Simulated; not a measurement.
# ScAu3Si2ZrRb2Cl6, r2SCAN: a self-consistent calculation at fixed positions

Program: an electronic-structure code (development build), plane waves with its own PAW datasets. The cell is a stack of two films. It was generated, and needn't be a real material.

## Input

Lengths are in Å, energies in eV and positions fractional. Keys for the starting density, mixing and convergence are left out.

```yaml
crystal:
  lattice:
    - [6.310639, 0.016559, -0.114945]
    - [-3.169659, -5.400713, -0.074861]
    - [-0.191323, 0.254342, 10.337065]
  atoms:
    - { symbol: Sc, position: [0.501187, 0.01295, 0.192039] }
    - { symbol: Au, position: [0.508861, 0.495638, 0.066132] }
    - { symbol: Au, position: [0.024368, 0.490171, 0.058343] }
    - { symbol: Au, position: [0.999557, 0.996823, 0.075313] }
    - { symbol: Si, position: [0.165378, 0.318887, 0.188605] }
    - { symbol: Si, position: [0.837887, 0.650178, 0.185976] }
    - { symbol: Zr, position: [0.639396, 0.848825, 0.625417] }
    - { symbol: Rb, position: [0.953507, 0.511954, 0.803921] }
    - { symbol: Rb, position: [0.316181, 0.189084, 0.468233] }
    - { symbol: Cl, position: [0.482036, 0.014464, 0.796214] }
    - { symbol: Cl, position: [0.788083, 0.171185, 0.464371] }
    - { symbol: Cl, position: [0.817242, 0.710774, 0.475652] }
    - { symbol: Cl, position: [0.451841, 0.50765, 0.80098] }
    - { symbol: Cl, position: [0.946055, 0.011563, 0.791634] }
    - { symbol: Cl, position: [0.294285, 0.702313, 0.469994] }
kpoints:
  mp_grid: { grid: [4, 4, 2], shift: [0.5, 0.0, 0.5] }
magnetization:
  spin_polarized: false
scf:
  occupations: { method: fermi_dirac }
  lower_state_search: "off"
hamiltonian:
  pseudopotentials: { kind: paw }
  xc: r2scan
basis:
  ecutwfc: 500
```

## Result

- Free energy: -60172.3859 eV per cell, -4011.4924 eV per atom (its zero depends on the PAW datasets)
- Energy extrapolated to zero smearing: -60172.3074 eV per cell
- Valence electrons: 148
- k-points at the start of the run: 16
- Spin: not polarised

Electrons near each atom are the smooth valence density's integral over a sphere (radii in Å: Sc 1.40, Au 1.40, Si 1.40, Zr 1.40, Rb 1.40, Cl 1.28). The spheres may overlap, only waves up to 11 Å⁻¹ are summed, and the values aren't ionic charges.

| Atom | Electrons |
|---|---|
| Sc 1 | 9.11 |
| Au 2 | 18.14 |
| Au 3 | 18.18 |
| Au 4 | 18.24 |
| Si 5 | 4.49 |
| Si 6 | 4.11 |
| Zr 7 | 10.15 |
| Rb 8 | 7.57 |
| Rb 9 | 7.52 |
| Cl 10 | 6.30 |
| Cl 11 | 6.31 |
| Cl 12 | 6.35 |
| Cl 13 | 6.27 |
| Cl 14 | 6.35 |
| Cl 15 | 6.33 |

Long-wave Fourier components of the smooth valence density, as its integral over the cell times exp(-iG·r), in electrons:

| h k l | d, Å | Re | Im |
|---|---|---|---|
| 0 0 1 | 10.322 | 29.3 | -9.01 |
| 1 -1 0 | 5.459 | 11.6 | 8.98 |
| 1 0 0 | 5.428 | 4.41 | 6.05 |
| 0 1 0 | 5.388 | -3.82 | 4.85 |
| 0 0 2 | 5.161 | 24.2 | -31.7 |
| 1 0 -1 | 4.920 | 23.5 | -0.58 |
| 0 1 -1 | 4.876 | -12.7 | -7.85 |
| 1 -1 -1 | 4.840 | 16.2 | -1.41 |
| 1 -1 1 | 4.812 | 2.55 | -4.89 |
| 1 0 1 | 4.696 | 9.71 | -8.84 |
| 0 1 1 | 4.682 | -25.4 | -4.34 |
| 1 0 -2 | 3.851 | 7.79 | -0.52 |
| 0 1 -2 | 3.822 | -19.8 | 0.24 |
| 1 -1 -2 | 3.764 | 4.90 | 11.8 |

This state isn't known to be the ground state.
